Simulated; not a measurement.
# Mn2P2Li2, HSE06: a self-consistent calculation at fixed positions

Program: an electronic-structure code (development build), plane waves with its own PAW datasets. The cell is strained, with displaced atoms. It was generated, and needn't be a real material.

## Input

Lengths are in Å, energies in eV and positions fractional. Keys for the starting density, mixing and convergence are left out.

```yaml
crystal:
  lattice:
    - [4.134159, -0.063008, -0.035905]
    - [-0.063008, 4.173622, 0.080531]
    - [-0.051751, 0.116071, 5.936815]
  atoms:
    - { symbol: Mn, position: [0.99296, 0.006713, 0.000528], spin: 4.5 }
    - { symbol: Mn, position: [0.488597, 0.503074, 0.002047], spin: -4.5 }
    - { symbol: P, position: [0.002674, 0.50687, 0.765929] }
    - { symbol: P, position: [0.4948, 0.00667, 0.235296] }
    - { symbol: Li, position: [0.995325, 0.993576, 0.50563] }
    - { symbol: Li, position: [0.489727, 0.496583, 0.494013] }
kpoints:
  mp_grid: { grid: [4, 4, 3], shift: [0, 0, 0] }
magnetization:
  spin_polarized: true
scf:
  occupations: { method: fermi_dirac }
hamiltonian:
  pseudopotentials: { kind: paw }
  xc: hse06
basis:
  ecutwfc: 420
```

## Result

- Free energy: -9722.3858 eV per cell, -1620.3976 eV per atom (its zero depends on the PAW datasets)
- Energy extrapolated to zero smearing: -9722.3857 eV per cell
- Valence electrons: 46
- k-points at the start of the run: 26
- Spin: collinear
- Total spin moment of the cell: about 0.0 μB

Electrons near each atom are the smooth valence density's integral over a sphere (radii in Å: Mn 1.40, P 1.39, Li 1.40). The spheres may overlap, only waves up to 11 Å⁻¹ are summed, and the values aren't ionic charges. The spin moments are the program's own, from other spheres that don't overlap.

| Atom | Electrons | Spin moment, μB |
|---|---|---|
| Mn 1 | 14.19 | 4.13 |
| Mn 2 | 14.20 | -4.11 |
| P 3 | 4.73 | 0.00 |
| P 4 | 4.74 | 0.00 |
| Li 5 | 2.76 | -0.01 |
| Li 6 | 2.75 | 0.01 |

Long-wave Fourier components of the smooth valence density, as its integral over the cell times exp(-iG·r), in electrons:

| h k l | d, Å | Re | Im |
|---|---|---|---|
| 0 0 1 | 5.933 | 22.5 | -0.22 |
| 0 1 0 | 4.170 | -0.01 | -0.23 |
| 1 0 0 | 4.132 | 0.02 | -0.56 |
| 0 1 1 | 3.475 | -0.24 | -4.94 |
| 1 0 -1 | 3.417 | 0.08 | -5.25 |
| 1 0 1 | 3.365 | -0.01 | 4.60 |
| 0 1 -1 | 3.351 | 0.18 | 4.01 |
| 1 -1 0 | 2.980 | 20.5 | 1.70 |
| 0 0 2 | 2.966 | 20.7 | -0.30 |
| 1 1 0 | 2.892 | 20.4 | 0.96 |
| 1 -1 -1 | 2.706 | 15.6 | 1.81 |
| 1 -1 1 | 2.622 | 15.1 | 1.45 |
| 1 1 1 | 2.615 | 15.1 | 0.10 |
| 1 1 -1 | 2.584 | 15.1 | 0.41 |

This state isn't known to be the ground state.
